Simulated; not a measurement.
# Tb2Ru2Mg3H, r2SCAN: a self-consistent calculation at fixed positions

Program: an electronic-structure code (development build), plane waves with its own PAW datasets. The cell is a crystal's, with a point defect. It was generated, and needn't be a real material.

## Input

Lengths are in Å, energies in eV and positions fractional. Keys for the starting density, mixing and convergence are left out.

```yaml
crystal:
  lattice:
    - [4.159029, -0.010127, -0.008587]
    - [2.106499, -11.005798, -0.015175]
    - [0.007895, -0.003755, -3.801494]
  atoms:
    - { symbol: Tb, position: [0.215081, 0.643764, 0.034822] }
    - { symbol: Tb, position: [0.783132, 0.369014, 0.036664] }
    - { symbol: Ru, position: [0.250367, 0.423501, 0.528959] }
    - { symbol: Ru, position: [0.687329, 0.563368, 0.44954] }
    - { symbol: Mg, position: [0.40036, 0.184244, 0.465232] }
    - { symbol: Mg, position: [0.566795, 0.814562, 0.52017] }
    - { symbol: Mg, position: [0.05416, 0.987222, 0.001233] }
    - { symbol: H, position: [0.47687, 0.003433, 0.064352] }
kpoints:
  mp_grid: { grid: [5, 2, 5], shift: [0.0, 0.0, 0.0] }
magnetization:
  spin_polarized: false
scf:
  occupations: { method: fermi_dirac }
  lower_state_search: standard
hamiltonian:
  pseudopotentials: { kind: paw }
  xc: r2scan
basis:
  ecutwfc: 500
```

## Result

- Free energy: -37478.4122 eV per cell, -4684.8015 eV per atom (its zero depends on the PAW datasets)
- Energy extrapolated to zero smearing: -37478.2884 eV per cell
- Valence electrons: 101
- k-points at the start of the run: 26
- Spin: not polarised

Electrons near each atom are the smooth valence density's integral over a sphere (radii in Å: Tb 1.40, Ru 1.40, Mg 1.40, H 0.66). The spheres may overlap, only waves up to 11 Å⁻¹ are summed, and the values aren't ionic charges.

| Atom | Electrons |
|---|---|
| Tb 1 | 16.94 |
| Tb 2 | 16.97 |
| Ru 3 | 15.26 |
| Ru 4 | 15.37 |
| Mg 5 | 8.83 |
| Mg 6 | 8.84 |
| Mg 7 | 8.80 |
| H 8 | 0.62 |

Long-wave Fourier components of the smooth valence density, as its integral over the cell times exp(-iG·r), in electrons:

| h k l | d, Å | Re | Im |
|---|---|---|---|
| 0 1 0 | 11.001 | -33.2 | 0.58 |
| 0 2 0 | 5.500 | 10.1 | 3.14 |
| 1 1 0 | 4.090 | 5.54 | -5.54 |
| 1 0 0 | 4.083 | -5.85 | -5.16 |
| 0 0 1 | 3.801 | -2.87 | -8.70 |
| 0 3 0 | 3.667 | 10.7 | -1.76 |
| 1 2 0 | 3.625 | -2.27 | 4.84 |
| 1 -1 0 | 3.610 | -1.79 | -2.09 |
| 0 1 1 | 3.595 | 5.23 | 6.76 |
| 0 1 -1 | 3.591 | 5.34 | -2.48 |
| 0 2 1 | 3.130 | -3.65 | -0.23 |
| 0 2 -1 | 3.124 | 7.03 | 0.42 |
| 1 3 0 | 3.030 | 19.5 | -6.61 |
| 1 -2 0 | 3.015 | 23.4 | -2.35 |

This state isn't known to be the ground state.
